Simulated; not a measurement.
# Ge4Li4Al4, BLYP: a self-consistent calculation at fixed positions

Program: an electronic-structure code (development build), plane waves with its own PAW datasets. The cell is strained, with displaced atoms. It was generated, and needn't be a real material.

## Input

Lengths are in Å, energies in eV and positions fractional. Keys for the starting density, mixing and convergence are left out.

```yaml
crystal:
  lattice:
    - [-2.941206, 3.01475, 6.16323]
    - [2.904693, -2.966746, 6.120971]
    - [2.997792, 3.06559, 0.002873]
  atoms:
    - { symbol: Ge, position: [0.241497, 0.245457, 0.018001] }
    - { symbol: Ge, position: [0.229307, 0.773536, 0.501599] }
    - { symbol: Ge, position: [0.745546, 0.255852, 0.493102] }
    - { symbol: Ge, position: [0.75451, 0.76157, 0.984624] }
    - { symbol: Li, position: [0.377079, 0.382461, 0.512996] }
    - { symbol: Li, position: [0.375044, 0.859673, 0.99451] }
    - { symbol: Li, position: [0.856353, 0.37834, 0.96244] }
    - { symbol: Li, position: [0.87488, 0.872932, 0.472194] }
    - { symbol: Al, position: [0.111448, 0.122861, 0.489643] }
    - { symbol: Al, position: [0.118094, 0.635288, 0.011282] }
    - { symbol: Al, position: [0.618954, 0.124798, 0.004554] }
    - { symbol: Al, position: [0.619746, 0.627068, 0.528339] }
kpoints:
  mp_grid: { grid: [3, 3, 4], shift: [0.0, 0.0, 0.0] }
magnetization:
  spin_polarized: false
scf:
  occupations: { method: fermi_dirac }
  lower_state_search: "off"
hamiltonian:
  pseudopotentials: { kind: paw }
  xc: blyp
basis:
  ecutwfc: 420
```

## Result

- Free energy: -20207.0380 eV per cell, -1683.9198 eV per atom (its zero depends on the PAW datasets)
- Energy extrapolated to zero smearing: -20207.0306 eV per cell
- Valence electrons: 80
- k-points at the start of the run: 19
- Spin: not polarised

Electrons near each atom are the smooth valence density's integral over a sphere (radii in Å: Ge 1.40, Li 1.40, Al 1.40). The spheres may overlap, only waves up to 11 Å⁻¹ are summed, and the values aren't ionic charges.

| Atom | Electrons |
|---|---|
| Ge 1 | 13.12 |
| Ge 2 | 13.22 |
| Ge 3 | 13.22 |
| Ge 4 | 13.22 |
| Li 5 | 2.77 |
| Li 6 | 2.85 |
| Li 7 | 2.85 |
| Li 8 | 2.94 |
| Al 9 | 2.16 |
| Al 10 | 2.08 |
| Al 11 | 2.09 |
| Al 12 | 2.03 |

Long-wave Fourier components of the smooth valence density, as the integral over the cell of the density times exp(-iG·r), in electrons:

| h k l | d, Å | Re | Im |
|---|---|---|---|
| 1 0 0 | 6.944 | 2.21 | 0.43 |
| 0 1 0 | 6.880 | 2.56 | 0.28 |
| 1 1 0 | 6.142 | 0.88 | -0.07 |
| 0 0 1 | 4.287 | -0.13 | -0.16 |
| 1 -1 0 | 4.181 | 0.47 | -3.18 |
| 2 1 0 | 3.692 | -1.72 | 0.02 |
| 1 0 1 | 3.680 | -2.30 | -0.27 |
| 0 1 -1 | 3.668 | 2.18 | 0.99 |
| 1 2 0 | 3.663 | -1.86 | -0.03 |
| 1 0 -1 | 3.616 | 1.37 | 0.36 |
| 0 1 1 | 3.609 | -2.41 | -0.45 |
| 1 1 1 | 3.517 | -41.5 | -4.06 |
| 1 1 -1 | 3.513 | -42.9 | -3.88 |
| 2 0 0 | 3.472 | -42.0 | 0.74 |

This state isn't known to be the ground state.
